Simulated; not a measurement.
# S8KCr5, r2SCAN: a self-consistent calculation at fixed positions

Program: an electronic-structure code (development build), plane waves with its own PAW datasets. The cell is a known structure type with other elements put in, then strained and with its atoms displaced. It was generated, and needn't be a real material.

## Input

Lengths are in Å, energies in eV and positions fractional. Keys for the starting density, mixing and convergence are left out.

```yaml
crystal:
  lattice:
    - [-0.002368, 3.480479, 0.001335]
    - [8.99818, -1.746356, -0.006687]
    - [2.227139, -0.004746, -8.439001]
  atoms:
    - { symbol: S, position: [0.258435, 0.486815, 0.847703] }
    - { symbol: S, position: [0.861152, 0.524574, 0.161591] }
    - { symbol: K, position: [0.50749, 0.982018, 0.525407] }
    - { symbol: S, position: [0.094674, 0.34033, 0.506825] }
    - { symbol: S, position: [0.844063, 0.658331, 0.49361] }
    - { symbol: S, position: [0.073934, 0.183574, 0.192424] }
    - { symbol: S, position: [0.957266, 0.825496, 0.84153] }
    - { symbol: S, position: [0.576868, 0.14194, 0.837089] }
    - { symbol: S, position: [0.397787, 0.856143, 0.177648] }
    - { symbol: Cr, position: [0.281384, 0.610265, 0.357281] }
    - { symbol: Cr, position: [0.69015, 0.418964, 0.662139] }
    - { symbol: Cr, position: [0.309668, 0.68193, 0.981653] }
    - { symbol: Cr, position: [0.683102, 0.360353, 0.025396] }
    - { symbol: Cr, position: [0.981854, 0.006294, 0.013226] }
kpoints:
  mp_grid: { grid: [5, 2, 2], shift: [0.5, 0.5, 0.0] }
magnetization:
  spin_polarized: false
scf:
  occupations: { method: fermi_dirac }
  lower_state_search: "off"
hamiltonian:
  pseudopotentials: { kind: paw }
  xc: r2scan
basis:
  ecutwfc: 500
```

## Result

- Free energy: -25707.9198 eV per cell, -1836.2800 eV per atom (its zero depends on the PAW datasets)
- Energy extrapolated to zero smearing: -25707.5600 eV per cell
- Valence electrons: 127
- k-points at the start of the run: 10
- Spin: not polarised

Electrons near each atom are the smooth valence density's integral over a sphere (radii in Å: S 1.32, K 1.40, Cr 1.40). The spheres may overlap, only waves up to 11 Å⁻¹ are summed, and the values aren't ionic charges.

| Atom | Electrons |
|---|---|
| S 1 | 5.48 |
| S 2 | 5.56 |
| K 3 | 7.81 |
| S 4 | 5.33 |
| S 5 | 5.62 |
| S 6 | 5.24 |
| S 7 | 5.46 |
| S 8 | 5.31 |
| S 9 | 5.40 |
| Cr 10 | 13.66 |
| Cr 11 | 13.36 |
| Cr 12 | 13.62 |
| Cr 13 | 13.41 |
| Cr 14 | 13.27 |

Long-wave Fourier components of the smooth valence density, as its integral over the cell times exp(-iG·r), in electrons:

| h k l | d, Å | Re | Im |
|---|---|---|---|
| 0 1 0 | 8.698 | -19.5 | 4.47 |
| 0 0 1 | 8.438 | 21.2 | -0.39 |
| 0 1 1 | 7.020 | 17.6 | -1.55 |
| 0 1 -1 | 5.404 | 0.17 | 0.31 |
| 0 2 0 | 4.349 | 13.4 | 1.26 |
| 0 2 1 | 4.345 | -19.0 | 5.85 |
| 0 1 2 | 4.246 | -10.8 | 1.83 |
| 0 0 2 | 4.219 | 26.9 | -2.29 |
| 0 2 -1 | 3.517 | 9.36 | -1.17 |
| 0 2 2 | 3.510 | 25.5 | -6.15 |
| 0 1 -2 | 3.464 | 21.1 | 4.60 |
| 1 -1 0 | 3.414 | -14.4 | -0.62 |
| 1 0 0 | 3.412 | -2.06 | -0.18 |
| 1 -1 -1 | 3.222 | -8.39 | -4.16 |

This state isn't known to be the ground state.
